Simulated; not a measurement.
# NaCaIn2Lu4, r2SCAN with spin-orbit coupling: a self-consistent calculation at fixed positions

Program: an electronic-structure code (development build), plane waves with its own PAW datasets. The cell is a crystal's, with a point defect. It was generated, and needn't be a real material.

## Input

Lengths are in Å, energies in eV and positions fractional. Keys for the starting density, mixing and convergence are left out.

```yaml
crystal:
  lattice:
    - [-4.020598, 4.076994, 3.416818]
    - [4.047894, -4.080968, 3.453589]
    - [4.043742, 4.104113, -3.421491]
  atoms:
    - { symbol: Na, position: [0.245237, 0.24278, 0.003811] }
    - { symbol: Ca, position: [0.751528, 0.761328, 0.007345] }
    - { symbol: In, position: [0.748607, 0.243454, 0.505418] }
    - { symbol: In, position: [0.252548, 0.758596, 0.504717] }
    - { symbol: Lu, position: [0.171975, 0.322628, 0.500668] }
    - { symbol: Lu, position: [0.322639, 0.826422, 0.151178] }
    - { symbol: Lu, position: [0.811184, 0.663752, 0.497187] }
    - { symbol: Lu, position: [0.681569, 0.18113, 0.84491] }
kpoints:
  mp_grid: { grid: [4, 4, 3], shift: [0.5, 0.0, 0.0] }
magnetization:
  noncollinear: true
  spin_orbit: true
scf:
  occupations: { method: gaussian, width: 0.0181 }
hamiltonian:
  pseudopotentials: { kind: paw_fr }
  xc: r2scan
basis:
  ecutwfc: 500
```

## Result

- Free energy: -73384.4086 eV per cell, -9173.0511 eV per atom (its zero depends on the PAW datasets)
- Energy extrapolated to zero smearing: -73384.4078 eV per cell
- Valence electrons: 145
- k-points at the start of the run: 24
- Spin: spinor wavefunctions, with every site's spin moment under 0.01 μB

Electrons near each atom are the smooth valence density's integral over a sphere (radii in Å: Na 1.40, Ca 1.40, In 1.40, Lu 1.40). The spheres may overlap, only waves up to 11 Å⁻¹ are summed, and the values aren't ionic charges.

| Atom | Electrons |
|---|---|
| Na 1 | 8.40 |
| Ca 2 | 8.46 |
| In 3 | 11.99 |
| In 4 | 11.91 |
| Lu 5 | 22.87 |
| Lu 6 | 22.88 |
| Lu 7 | 22.86 |
| Lu 8 | 22.93 |

Long-wave Fourier components of the smooth valence density, as its integral over the cell times exp(-iG·r), in electrons:

| h k l | d, Å | Re | Im |
|---|---|---|---|
| 0 0 1 | 5.769 | -24.8 | 0.15 |
| 1 -1 0 | 5.737 | -23.9 | 0.12 |
| 0 1 -1 | 5.264 | -0.98 | 1.41 |
| 1 0 0 | 5.258 | -0.19 | 1.15 |
| 0 1 0 | 5.258 | 0.31 | -1.42 |
| 1 0 -1 | 5.217 | 3.18 | -1.45 |
| 1 -1 1 | 4.090 | -13.5 | -1.68 |
| 1 -1 -1 | 4.046 | -11.9 | 1.43 |
| 1 1 -1 | 3.435 | 43.2 | 0.61 |
| 1 0 1 | 3.233 | -49.4 | -1.89 |
| 0 1 -2 | 3.226 | -50.3 | 0.28 |
| 1 -2 1 | 3.224 | 54.5 | 0.84 |
| 0 1 1 | 3.222 | 52.6 | -0.59 |
| 2 -1 0 | 3.212 | 49.0 | 1.10 |

A later search on this cell and these settings reached a lower state, so the state above isn't the ground state.
